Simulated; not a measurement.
# Ba4Te4, a composed functional: a self-consistent calculation at fixed positions

Program: an electronic-structure code (development build), plane waves with its own PAW datasets. The cell is strained, with displaced atoms. It was generated, and needn't be a real material.

## Input

Lengths are in Å, energies in eV and positions fractional. Keys for the starting density, mixing and convergence are left out.

```yaml
crystal:
  lattice:
    - [-3.524456, 7.074335, 3.656368]
    - [3.43233, -3.464591, 7.075459]
    - [3.465657, 3.505798, 0.00394]
  atoms:
    - { symbol: Ba, position: [0.993648, 0.998462, 0.935318] }
    - { symbol: Ba, position: [0.997624, 0.541708, 0.504755] }
    - { symbol: Ba, position: [0.54885, 0.744143, 0.723844] }
    - { symbol: Ba, position: [0.494367, 0.181494, 0.29177] }
    - { symbol: Te, position: [0.225025, 0.31044, 0.895582] }
    - { symbol: Te, position: [0.257507, 0.906143, 0.376378] }
    - { symbol: Te, position: [0.769345, 0.100522, 0.651484] }
    - { symbol: Te, position: [0.753386, 0.639701, 0.054842] }
kpoints:
  mp_grid: { grid: [1, 1, 3], shift: [0, 0, 0] }
magnetization:
  spin_polarized: false
scf:
  occupations: { method: fermi_dirac }
hamiltonian:
  pseudopotentials: { kind: paw }
  xc: { preset: r2scan0, exx: 0.078 }
basis:
  ecutwfc: 500
```

## Result

The hybrid ran on the mesh above. Its free energy and density were then corrected to a 3×2×4 mesh, by adding the change that an r2SCAN run showed between the two meshes.

- Free energy: -51851.3553 eV per cell, -6481.4194 eV per atom (its zero depends on the PAW datasets)
- Valence electrons: 104
- k-points at the start of the run: 2
- Spin: not polarised

Electrons near each atom are the smooth valence density's integral over a sphere (radii in Å: Ba 1.40, Te 1.40). The spheres may overlap, only waves up to 11 Å⁻¹ are summed, and the values aren't ionic charges.

| Atom | Electrons |
|---|---|
| Ba 1 | 7.45 |
| Ba 2 | 7.32 |
| Ba 3 | 7.37 |
| Ba 4 | 7.41 |
| Te 5 | 14.19 |
| Te 6 | 14.30 |
| Te 7 | 14.29 |
| Te 8 | 14.33 |

Long-wave Fourier components of the smooth valence density, as its integral over the cell times exp(-iG·r), in electrons:

| h k l | d, Å | Re | Im |
|---|---|---|---|
| 0 1 0 | 8.498 | 13.0 | 0.00 |
| 1 0 0 | 8.233 | 4.15 | 2.66 |
| 1 -1 0 | 6.407 | 7.59 | -2.68 |
| 1 1 0 | 5.518 | -12.3 | -5.60 |
| 1 0 1 | 4.736 | -5.95 | 9.30 |
| 0 0 1 | 4.709 | 2.68 | 7.68 |
| 0 2 0 | 4.249 | -1.53 | -11.1 |
| 1 -1 1 | 4.221 | 4.13 | 9.73 |
| 0 1 1 | 4.189 | -3.66 | -1.33 |
| 2 0 0 | 4.116 | -26.5 | -1.28 |
| 1 1 1 | 4.058 | -25.0 | -2.87 |
| 0 1 -1 | 4.053 | -24.0 | -2.10 |
| 1 -2 0 | 4.027 | -24.8 | 3.18 |
| 2 -1 0 | 3.941 | -5.54 | 2.26 |

This state isn't known to be the ground state.
